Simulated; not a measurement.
# TbIrO6Ba2, PBE: a self-consistent calculation at fixed positions

Program: an electronic-structure code (development build), plane waves with its own PAW datasets. The cell is strained, with displaced atoms. It was generated, and needn't be a real material.

## Input

Lengths are in Å, energies in eV and positions fractional. Keys for the starting density, mixing and convergence are left out.

```yaml
crystal:
  lattice:
    - [0.078162, 4.017211, 4.0811]
    - [4.248084, -0.040849, 4.200111]
    - [4.249756, 4.137893, -0.042521]
  atoms:
    - { symbol: Tb, position: [0.503821, 0.506172, 0.511886] }
    - { symbol: Ir, position: [0.984921, 0.000159, 0.016508] }
    - { symbol: O, position: [0.790248, 0.250432, 0.217185] }
    - { symbol: O, position: [0.273883, 0.778567, 0.234145] }
    - { symbol: O, position: [0.284447, 0.751692, 0.759355] }
    - { symbol: O, position: [0.765943, 0.245061, 0.742785] }
    - { symbol: O, position: [0.261936, 0.270731, 0.729744] }
    - { symbol: O, position: [0.737338, 0.812438, 0.287668] }
    - { symbol: Ba, position: [0.234069, 0.270427, 0.228937] }
    - { symbol: Ba, position: [0.77428, 0.744456, 0.770279] }
kpoints:
  mp_grid: { grid: [4, 4, 4], shift: [0.5, 0.0, 0.5] }
magnetization:
  spin_polarized: false
scf:
  occupations: { method: fermi_dirac }
  lower_state_search: "off"
hamiltonian:
  pseudopotentials: { kind: paw }
  xc: pbe
basis:
  ecutwfc: 420
```

## Result

- Free energy: -37184.1661 eV per cell, -3718.4166 eV per atom (its zero depends on the PAW datasets)
- Energy extrapolated to zero smearing: -37183.7807 eV per cell
- Valence electrons: 92
- k-points at the start of the run: 32
- Spin: not polarised

Electrons near each atom are the smooth valence density's integral over a sphere (radii in Å: Tb 1.40, Ir 1.40, O 0.95, Ba 1.40). The spheres may overlap, only waves up to 11 Å⁻¹ are summed, and the values aren't ionic charges.

| Atom | Electrons |
|---|---|
| Tb 1 | 17.62 |
| Ir 2 | 16.42 |
| O 3 | 5.71 |
| O 4 | 5.66 |
| O 5 | 5.66 |
| O 6 | 5.70 |
| O 7 | 5.67 |
| O 8 | 5.74 |
| Ba 9 | 7.40 |
| Ba 10 | 7.40 |

Long-wave Fourier components of the smooth valence density, as the integral over the cell of the density times exp(-iG·r), in electrons:

| h k l | d, Å | Re | Im |
|---|---|---|---|
| 0 0 1 | 4.863 | -0.47 | 0.05 |
| 0 1 0 | 4.859 | -0.29 | 0.16 |
| 1 1 1 | 4.793 | -1.30 | 1.18 |
| 1 0 0 | 4.676 | -1.30 | 1.46 |
| 0 1 1 | 4.209 | 25.2 | -6.25 |
| 1 1 0 | 4.159 | 25.9 | -0.82 |
| 1 0 1 | 4.095 | 26.1 | -2.90 |
| 1 2 1 | 2.986 | 20.5 | 1.47 |
| 0 1 -1 | 2.977 | 19.1 | 3.53 |
| 1 1 2 | 2.964 | 17.3 | -5.59 |
| 1 0 -1 | 2.931 | 19.1 | 2.70 |
| 1 -1 0 | 2.906 | 18.0 | 5.90 |
| 2 1 1 | 2.862 | 17.7 | -0.16 |
| 1 2 2 | 2.546 | -0.69 | -0.56 |

This state isn't known to be the ground state. Spin polarisation was switched off, and a magnetic state may lie much lower.
